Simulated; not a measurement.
# Hf8F2Ni2, PBE: a self-consistent calculation at fixed positions

Program: an electronic-structure code (development build), plane waves with its own PAW datasets. The cell is a known structure type with other elements put in, at an estimated volume. It was generated, and needn't be a real material.

## Input

Lengths are in Å, energies in eV and positions fractional. Keys for the starting density, mixing and convergence are left out.

```yaml
crystal:
  lattice:
    - [3.047716, 4.636312, 0.0]
    - [3.047716, -4.636312, 0.0]
    - [0.0, 0.0, -7.494247]
  atoms:
    - { symbol: Hf, position: [0.25, 0.75, 0.95] }
    - { symbol: Hf, position: [0.75, 0.25, 0.45] }
    - { symbol: Hf, position: [0.75, 0.25, 0.05] }
    - { symbol: Hf, position: [0.25, 0.75, 0.55] }
    - { symbol: F, position: [0.36, 0.64, 0.75] }
    - { symbol: F, position: [0.64, 0.36, 0.25] }
    - { symbol: Ni, position: [0.0, 0.0, 0.0] }
    - { symbol: Ni, position: [0.0, 0.0, 0.5] }
    - { symbol: Hf, position: [0.73, 0.77, 0.75] }
    - { symbol: Hf, position: [0.27, 0.23, 0.25] }
    - { symbol: Hf, position: [0.77, 0.73, 0.25] }
    - { symbol: Hf, position: [0.23, 0.27, 0.75] }
kpoints:
  mp_grid: { grid: [4, 4, 3], shift: [0.5, 0.5, 0.0] }
magnetization:
  spin_polarized: false
scf:
  occupations: { method: fermi_dirac, width: 0.0171 }
  lower_state_search: "off"
hamiltonian:
  pseudopotentials: { kind: paw }
  xc: pbe
basis:
  ecutwfc: 420
```

## Result

- Free energy: -139054.9026 eV per cell, -11587.9086 eV per atom (its zero depends on the PAW datasets)
- Energy extrapolated to zero smearing: -139054.8978 eV per cell
- Valence electrons: 258
- k-points at the start of the run: 12
- Spin: not polarised

Electrons near each atom are the smooth valence density's integral over a sphere (radii in Å: Hf 1.40, F 0.96, Ni 1.38). The spheres may overlap, only waves up to 11 Å⁻¹ are summed, and the values aren't ionic charges.

| Atom | Electrons |
|---|---|
| Hf 1 | 24.58 |
| Hf 2 | 24.58 |
| Hf 3 | 24.58 |
| Hf 4 | 24.58 |
| F 5 | 7.32 |
| F 6 | 7.32 |
| Ni 7 | 18.62 |
| Ni 8 | 18.62 |
| Hf 9 | 24.48 |
| Hf 10 | 24.48 |
| Hf 11 | 24.48 |
| Hf 12 | 24.48 |

Long-wave Fourier components of the smooth valence density, as its integral over the cell times exp(-iG·r), in electrons:

| h k l | d, Å | Re | Im |
|---|---|---|---|
| 0 1 0 | 5.093 | 24.7 | 0.00 |
| 1 0 0 | 5.093 | 24.7 | 0.00 |
| 1 -1 0 | 4.636 | 26.8 | 0.00 |
| 0 1 1 | 4.213 | -34.8 | 0.00 |
| 0 1 -1 | 4.213 | 34.8 | 0.00 |
| 1 0 1 | 4.213 | 34.8 | 0.00 |
| 1 0 -1 | 4.213 | -34.8 | 0.00 |
| 1 -1 1 | 3.943 | -31.3 | 0.00 |
| 1 -1 -1 | 3.943 | 31.3 | 0.00 |
| 0 0 2 | 3.747 | 3.39 | 0.00 |
| 1 1 0 | 3.048 | 37.8 | 0.00 |
| 0 1 2 | 3.018 | 33.9 | 0.00 |
| 0 1 -2 | 3.018 | 33.9 | 0.00 |
| 1 0 2 | 3.018 | 33.9 | 0.00 |

This state isn't known to be the ground state.
